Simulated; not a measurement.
# Cu2O2, r2SCAN: a self-consistent calculation at fixed positions

Program: an electronic-structure code (development build), plane waves with its own PAW datasets. The cell is a known structure type with other elements put in, at an estimated volume. It was generated, and needn't be a real material.

## Input

Lengths are in Å, energies in eV and positions fractional. Keys for the starting density, mixing and convergence are left out.

```yaml
crystal:
  lattice:
    - [4.21135982, 2.10567991, 2.10567991]
    - [2.10567991, 4.21135982, 2.10567991]
    - [2.10567991, 2.10567991, 4.21135982]
  atoms:
    - { symbol: Cu, position: [0.0, 0.0, 0.0], spin: 0.42 }
    - { symbol: Cu, position: [0.5, 0.5, 0.5], spin: -3.0 }
    - { symbol: O, position: [0.25, 0.25, 0.25] }
    - { symbol: O, position: [0.75, 0.75, 0.75] }
kpoints:
  mp_grid: { grid: [7, 7, 7], shift: [0.0, 0.0, 0.0] }
magnetization:
  spin_polarized: true
scf:
  occupations: { method: gaussian, width: 0.0319 }
hamiltonian:
  pseudopotentials: { kind: paw }
  xc: r2scan
basis:
  ecutwfc: 500
```

## Result

- Free energy: -14396.7878 eV per cell, -3599.1970 eV per atom (its zero depends on the PAW datasets)
- Valence electrons: 50
- Spin: collinear
- Total spin moment of the cell: about -2.0 μB

Electrons near each atom are the smooth valence density's integral over a sphere (radii in Å: Cu 1.40, O 0.95). The spheres may overlap, only waves up to 11 Å⁻¹ are summed, and the values aren't ionic charges. The spin moments are the program's own, from other spheres that don't overlap.

| Atom | Electrons | Spin moment, μB |
|---|---|---|
| Cu 1 | 18.67 | -0.65 |
| Cu 2 | 18.67 | -0.65 |
| O 3 | 5.67 | -0.36 |
| O 4 | 5.67 | -0.36 |

Long-wave Fourier components of the smooth valence density, as its integral over the cell times exp(-iG·r), in electrons:

| h k l | d, Å | Re | Im |
|---|---|---|---|
| 2 2 2 | 2.431 | 18.5 | 0.00 |
| 0 1 1 | 2.431 | 18.5 | 0.00 |
| 1 0 1 | 2.431 | 18.5 | 0.00 |
| 1 1 0 | 2.431 | 18.5 | 0.00 |
| 1 1 2 | 2.106 | 30.2 | 0.00 |
| 1 2 1 | 2.106 | 30.2 | 0.00 |
| 2 1 1 | 2.106 | 30.2 | 0.00 |
| 2 3 3 | 1.489 | 20.7 | 0.00 |
| 3 2 3 | 1.489 | 20.7 | 0.00 |
| 3 3 2 | 1.489 | 20.7 | 0.00 |
| 0 1 -1 | 1.489 | 20.7 | 0.00 |
| 1 0 -1 | 1.489 | 20.7 | 0.00 |
| 1 -1 0 | 1.489 | 20.7 | 0.00 |
| 3 3 4 | 1.270 | 11.5 | 0.00 |

This state isn't known to be the ground state.
